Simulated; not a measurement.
# LaTiO3, HSE06: a self-consistent calculation at fixed positions

Program: an electronic-structure code (development build), plane waves with its own PAW datasets. The cell is a known structure type with other elements put in, at an estimated volume. It was generated, and needn't be a real material.

## Input

Lengths are in Å, energies in eV and positions fractional. Keys for the starting density, mixing and convergence are left out.

```yaml
crystal:
  lattice:
    - [3.81416784, 0.0, 0.0]
    - [0.0, 3.81416784, 0.0]
    - [0.0, 0.0, 3.81416784]
  atoms:
    - { symbol: La, position: [0.0, 0.0, 0.0] }
    - { symbol: Ti, position: [0.5, 0.5, 0.5], spin: 0.7 }
    - { symbol: O, position: [0.0, 0.5, 0.5] }
    - { symbol: O, position: [0.5, 0.0, 0.5] }
    - { symbol: O, position: [0.5, 0.5, 0.0] }
  symmetry: { detect: false, time_reversal: true }
kpoints:
  mp_grid: { grid: [2, 2, 2], shift: [0, 0, 0] }
magnetization:
  spin_polarized: true
scf:
  occupations: { method: methfessel_paxton, width: 0.0799 }
hamiltonian:
  pseudopotentials: { kind: paw }
  xc: hse06
basis:
  ecutwfc: 420
```

## Result

The hybrid ran on the mesh above. Its free energy and density were then corrected to a 5×5×5 mesh, by adding the change that a PBE run showed between the two meshes.

- Free energy: -10463.7717 eV per cell, -2092.7543 eV per atom (its zero depends on the PAW datasets)
- Valence electrons: 41
- k-points at the start of the run: 8
- Spin: collinear
- Total spin moment of the cell: about 0.9 μB

Electrons near each atom are the smooth valence density's integral over a sphere (radii in Å: La 1.40, Ti 1.40, O 0.95). The spheres may overlap, only waves up to 11 Å⁻¹ are summed, and the values aren't ionic charges. The spin moments are the program's own, from other spheres that don't overlap.

| Atom | Electrons | Spin moment, μB |
|---|---|---|
| La 1 | 8.16 | 0.08 |
| Ti 2 | 12.70 | 0.36 |
| O 3 | 5.85 | -0.03 |
| O 4 | 5.85 | -0.03 |
| O 5 | 5.85 | -0.03 |

Long-wave Fourier components of the smooth valence density, as its integral over the cell times exp(-iG·r), in electrons:

| h k l | d, Å | Re | Im |
|---|---|---|---|
| 0 0 1 | 3.814 | -8.01 | 0.00 |
| 0 1 0 | 3.814 | -7.96 | 0.00 |
| 1 0 0 | 3.814 | -8.01 | 0.00 |
| 0 1 1 | 2.697 | 5.72 | 0.00 |
| 0 1 -1 | 2.697 | 5.68 | 0.00 |
| 1 0 1 | 2.697 | 5.66 | 0.00 |
| 1 0 -1 | 2.697 | 5.63 | 0.00 |
| 1 1 0 | 2.697 | 5.68 | 0.00 |
| 1 -1 0 | 2.697 | 5.72 | 0.00 |
| 1 1 1 | 2.202 | 6.99 | 0.00 |
| 1 1 -1 | 2.202 | 7.00 | 0.00 |
| 1 -1 1 | 2.202 | 6.99 | 0.00 |
| 1 -1 -1 | 2.202 | 6.99 | 0.00 |
| 0 0 2 | 1.907 | 14.2 | 0.00 |

This state isn't known to be the ground state. A hybrid can settle in a wrong state on a partly filled d or f shell, so these values are doubtful.
